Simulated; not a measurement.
# Pd2Th2, r2SCAN: a self-consistent calculation at fixed positions

Program: an electronic-structure code (development build), plane waves with its own PAW datasets. The cell is a known structure type with other elements put in, at an estimated volume. It was generated, and needn't be a real material.

## Input

Lengths are in Å, energies in eV and positions fractional. Keys for the starting density, mixing and convergence are left out.

```yaml
crystal:
  lattice:
    - [3.8564311, 0.0, 0.0]
    - [1.92821555, -5.38400974, 0.0]
    - [0.0, 0.0, -4.48394485]
  atoms:
    - { symbol: Pd, position: [0.414, 0.172, 0.75] }
    - { symbol: Pd, position: [0.586, 0.828, 0.25] }
    - { symbol: Th, position: [0.1362, 0.7276, 0.75] }
    - { symbol: Th, position: [0.8638, 0.2724, 0.25] }
kpoints:
  mp_grid: { grid: [5, 4, 4], shift: [0.5, 0.0, 0.0] }
magnetization:
  spin_polarized: false
scf:
  occupations: { method: fermi_dirac }
  lower_state_search: "off"
hamiltonian:
  pseudopotentials: { kind: paw }
  xc: r2scan
basis:
  ecutwfc: 500
```

## Result

- Free energy: -40463.5935 eV per cell, -10115.8984 eV per atom (its zero depends on the PAW datasets)
- Energy extrapolated to zero smearing: -40463.5359 eV per cell
- Valence electrons: 60
- k-points at the start of the run: 33
- Spin: not polarised

Electrons near each atom are the smooth valence density's integral over a sphere (radii in Å: Pd 1.40, Th 1.40). The spheres may overlap, only waves up to 11 Å⁻¹ are summed, and the values aren't ionic charges.

| Atom | Electrons |
|---|---|
| Pd 1 | 17.54 |
| Pd 2 | 17.54 |
| Th 3 | 8.57 |
| Th 4 | 8.57 |

Long-wave Fourier components of the smooth valence density, as the integral over the cell of the density times exp(-iG·r), in electrons:

| h k l | d, Å | Re | Im |
|---|---|---|---|
| 0 1 0 | 5.384 | 12.4 | 0.00 |
| 1 0 0 | 3.631 | -15.9 | 0.00 |
| 1 1 0 | 3.631 | -15.9 | 0.00 |
| 0 1 1 | 3.446 | 13.1 | 0.00 |
| 0 1 -1 | 3.446 | -13.1 | 0.00 |
| 1 0 1 | 2.822 | 16.4 | 0.00 |
| 1 0 -1 | 2.822 | -16.4 | 0.00 |
| 1 1 1 | 2.822 | -16.4 | 0.00 |
| 1 1 -1 | 2.822 | 16.4 | 0.00 |
| 0 2 0 | 2.692 | -17.6 | 0.00 |
| 1 2 0 | 2.627 | -3.56 | 0.00 |
| 1 -1 0 | 2.627 | -3.56 | 0.00 |
| 0 2 1 | 2.308 | 15.8 | 0.00 |
| 0 2 -1 | 2.308 | -15.8 | 0.00 |

This state isn't known to be the ground state.
